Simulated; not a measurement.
# Ta4Co6Ge2, PBE: a self-consistent calculation at fixed positions

Program: an electronic-structure code (development build), plane waves with its own PAW datasets. The cell is disordered. It was generated, and needn't be a real material.

## Input

Lengths are in Å, energies in eV and positions fractional. Keys for the starting density, mixing and convergence are left out.

```yaml
crystal:
  lattice:
    - [6.270323, 0.014253, -0.449006]
    - [0.797955, 5.259029, 0.795788]
    - [-1.102217, -0.449056, 5.577864]
  atoms:
    - { symbol: Ta, position: [0.219514, 0.975289, 0.97701] }
    - { symbol: Ta, position: [0.76367, 0.646701, 0.589037] }
    - { symbol: Ta, position: [0.595764, 0.096132, 0.310663] }
    - { symbol: Ta, position: [0.328592, 0.545212, 0.310565] }
    - { symbol: Co, position: [0.141623, 0.534238, 0.868512] }
    - { symbol: Co, position: [0.187071, 0.966917, 0.415638] }
    - { symbol: Co, position: [0.88646, 0.675667, 0.135589] }
    - { symbol: Co, position: [0.313379, 0.258691, 0.662715] }
    - { symbol: Co, position: [0.866742, 0.299156, 0.948389] }
    - { symbol: Co, position: [0.629697, 0.996283, 0.885498] }
    - { symbol: Ge, position: [0.947253, 0.185784, 0.594685] }
    - { symbol: Ge, position: [0.451055, 0.618099, 0.773837] }
kpoints:
  mp_grid: { grid: [3, 4, 4], shift: [0.5, 0.0, 0.5] }
magnetization:
  spin_polarized: false
scf:
  occupations: { method: fermi_dirac }
  lower_state_search: "off"
hamiltonian:
  pseudopotentials: { kind: paw }
  xc: pbe
basis:
  ecutwfc: 420
```

## Result

- Free energy: -79070.2241 eV per cell, -6589.1853 eV per atom (its zero depends on the PAW datasets)
- Energy extrapolated to zero smearing: -79069.9556 eV per cell
- Valence electrons: 182
- k-points at the start of the run: 24
- Spin: not polarised

Electrons near each atom are the smooth valence density's integral over a sphere (radii in Å: Ta 1.40, Co 1.39, Ge 1.40). The spheres may overlap, only waves up to 11 Å⁻¹ are summed, and the values aren't ionic charges.

| Atom | Electrons |
|---|---|
| Ta 1 | 11.43 |
| Ta 2 | 11.34 |
| Ta 3 | 11.27 |
| Ta 4 | 11.38 |
| Co 5 | 17.32 |
| Co 6 | 16.91 |
| Co 7 | 16.58 |
| Co 8 | 17.34 |
| Co 9 | 16.93 |
| Co 10 | 16.90 |
| Ge 11 | 13.66 |
| Ge 12 | 13.48 |

Long-wave Fourier components of the smooth valence density, as its integral over the cell times exp(-iG·r), in electrons:

| h k l | d, Å | Re | Im |
|---|---|---|---|
| 1 0 0 | 5.992 | 10.3 | -10.7 |
| 0 0 1 | 5.486 | 10.9 | 26.9 |
| 0 1 0 | 5.309 | 1.29 | -5.60 |
| 1 0 -1 | 4.736 | 3.75 | 21.7 |
| 1 1 0 | 4.321 | -11.1 | -1.06 |
| 0 1 1 | 3.976 | 7.03 | -2.53 |
| 1 -1 0 | 3.698 | -7.68 | 7.40 |
| 0 1 -1 | 3.672 | -27.3 | 19.5 |
| 1 1 -1 | 3.634 | -16.5 | 17.5 |
| 1 0 1 | 3.590 | 12.5 | 10.3 |
| 1 -1 -1 | 3.442 | -3.02 | 6.76 |
| 1 1 1 | 3.197 | -6.20 | 6.45 |
| 2 0 0 | 2.996 | -18.7 | 9.63 |
| 2 0 -1 | 2.993 | 3.90 | -3.58 |

This state isn't known to be the ground state.
